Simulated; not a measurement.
# BCH3F2, r2SCAN: a self-consistent calculation at fixed positions

Program: an electronic-structure code (development build), plane waves with its own PAW datasets. The system is an isolated atom, molecule or cluster in a periodic box.

## Input

Lengths are in Å, energies in eV and positions fractional. Keys for the starting density, mixing and convergence are left out.

```yaml
crystal:
  lattice:
    - [12.681048, 0.0, 0.0]
    - [0.0, 12.681048, 0.0]
    - [0.0, 0.0, 12.681048]
  atoms:
    - { symbol: B, position: [0.5, 0.5, 0.5], spin: 0.5 }
    - { symbol: C, position: [0.617285472, 0.5, 0.548182844], spin: 0.5 }
    - { symbol: H, position: [0.612689696, 0.5, 0.634014934], spin: 0.0 }
    - { symbol: H, position: [0.658939449, 0.429730769, 0.521434942], spin: 0.0 }
    - { symbol: H, position: [0.658939449, 0.570269231, 0.521434942], spin: 0.0 }
    - { symbol: F, position: [0.451467791, 0.584060252, 0.539875695], spin: 0.5 }
    - { symbol: F, position: [0.451467791, 0.415939748, 0.539875695], spin: 0.5 }
kpoints:
  mp_grid: { grid: [1, 1, 1], shift: [0.0, 0.0, 0.0] }
magnetization:
  spin_polarized: true
scf:
  occupations: { method: fermi_dirac }
hamiltonian:
  pseudopotentials: { kind: paw }
  xc: r2scan
basis:
  ecutwfc: 500
```

## Result

- Free energy: -2076.6550 eV per cell, -296.6650 eV per atom (its zero depends on the PAW datasets)
- Energy extrapolated to zero smearing: -2076.6550 eV per cell
- Valence electrons: 24
- k-points at the start of the run: 1
- Spin: collinear, with every site's spin moment under 0.01 μB

Electrons near each atom are the smooth valence density's integral over a sphere (radii in Å: B 1.15, C 1.06, H 0.66, F 0.96). The spheres may overlap, only waves up to 11 Å⁻¹ are summed, and the values aren't ionic charges.

| Atom | Electrons |
|---|---|
| B 1 | 5.18 |
| C 2 | 4.56 |
| H 3 | 0.86 |
| H 4 | 0.88 |
| H 5 | 0.88 |
| F 6 | 6.86 |
| F 7 | 6.86 |

Long-wave Fourier components of the smooth valence density, as its integral over the cell times exp(-iG·r), in electrons:

| h k l | d, Å | Re | Im |
|---|---|---|---|
| 0 0 1 | 12.681 | -22.5 | 5.70 |
| 0 1 0 | 12.681 | -21.3 | 0.00 |
| 1 0 0 | 12.681 | -20.7 | 0.64 |
| 0 1 1 | 8.967 | 20.0 | -5.09 |
| 0 1 -1 | 8.967 | 20.0 | 5.09 |
| 1 0 1 | 8.967 | 19.1 | -5.24 |
| 1 0 -1 | 8.967 | 19.8 | 4.46 |
| 1 1 0 | 8.967 | 18.3 | -1.02 |
| 1 -1 0 | 8.967 | 18.3 | -1.02 |
| 1 1 1 | 7.321 | -16.7 | 5.05 |
| 1 1 -1 | 7.321 | -17.6 | -3.54 |
| 1 -1 1 | 7.321 | -16.7 | 5.05 |
| 1 -1 -1 | 7.321 | -17.6 | -3.54 |
| 0 0 2 | 6.340 | 18.7 | -10.0 |

This state isn't known to be the ground state.
